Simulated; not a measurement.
# Co2B6Ho2, PBE: a self-consistent calculation at fixed positions

Program: an electronic-structure code (development build), plane waves with its own PAW datasets. The cell is a known structure type with other elements put in, then strained and with its atoms displaced. It was generated, and needn't be a real material.

## Input

Lengths are in Å, energies in eV and positions fractional. Keys for the starting density, mixing and convergence are left out.

```yaml
crystal:
  lattice:
    - [3.399848, 0.003605, -0.040202]
    - [1.689518, -9.767151, 0.082156]
    - [0.039408, 0.034726, -3.191319]
  atoms:
    - { symbol: Co, position: [0.265901, 0.580852, 0.780259] }
    - { symbol: Co, position: [0.736511, 0.432367, 0.272923] }
    - { symbol: B, position: [0.666434, 0.693119, 0.715205] }
    - { symbol: B, position: [0.279695, 0.319271, 0.248135] }
    - { symbol: Ho, position: [0.945484, 0.151945, 0.737706] }
    - { symbol: Ho, position: [0.050864, 0.847678, 0.246537] }
    - { symbol: B, position: [0.307594, 0.346356, 0.753523] }
    - { symbol: B, position: [0.650697, 0.644853, 0.33344] }
    - { symbol: B, position: [0.51592, 0.960592, 0.793645] }
    - { symbol: B, position: [0.513208, 0.028639, 0.300928] }
kpoints:
  mp_grid: { grid: [5, 2, 6], shift: [0.5, 0.5, 0.5] }
magnetization:
  spin_polarized: false
scf:
  occupations: { method: fermi_dirac }
  lower_state_search: "off"
hamiltonian:
  pseudopotentials: { kind: paw }
  xc: pbe
basis:
  ecutwfc: 420
```

## Result

- Free energy: -33821.0402 eV per cell, -3382.1040 eV per atom (its zero depends on the PAW datasets)
- Energy extrapolated to zero smearing: -33820.4197 eV per cell
- Valence electrons: 94
- k-points at the start of the run: 30
- Spin: not polarised

Electrons near each atom are the smooth valence density's integral over a sphere (radii in Å: Co 1.39, B 1.15, Ho 1.40). The spheres may overlap, only waves up to 11 Å⁻¹ are summed, and the values aren't ionic charges.

| Atom | Electrons |
|---|---|
| Co 1 | 17.05 |
| Co 2 | 17.02 |
| B 3 | 3.61 |
| B 4 | 3.38 |
| Ho 5 | 19.29 |
| Ho 6 | 19.34 |
| B 7 | 3.24 |
| B 8 | 3.53 |
| B 9 | 3.16 |
| B 10 | 3.18 |

Long-wave Fourier components of the smooth valence density, as its integral over the cell times exp(-iG·r), in electrons:

| h k l | d, Å | Re | Im |
|---|---|---|---|
| 0 1 0 | 9.767 | -6.32 | 1.44 |
| 0 2 0 | 4.884 | 5.82 | -1.07 |
| 1 0 0 | 3.350 | 19.1 | 0.29 |
| 1 1 0 | 3.348 | 30.7 | -0.78 |
| 0 3 0 | 3.256 | -23.3 | 0.63 |
| 0 0 1 | 3.190 | -1.45 | 0.05 |
| 0 1 -1 | 3.052 | -10.5 | 1.60 |
| 1 -1 0 | 3.015 | 1.37 | 1.02 |
| 0 1 1 | 3.014 | 9.67 | 2.82 |
| 1 2 0 | 3.011 | -19.1 | 2.86 |
| 0 2 -1 | 2.697 | -40.5 | 1.09 |
| 0 2 1 | 2.645 | 41.2 | -2.72 |
| 1 -2 0 | 2.567 | -2.12 | 1.10 |
| 1 3 0 | 2.562 | -0.12 | -3.67 |

This state isn't known to be the ground state.
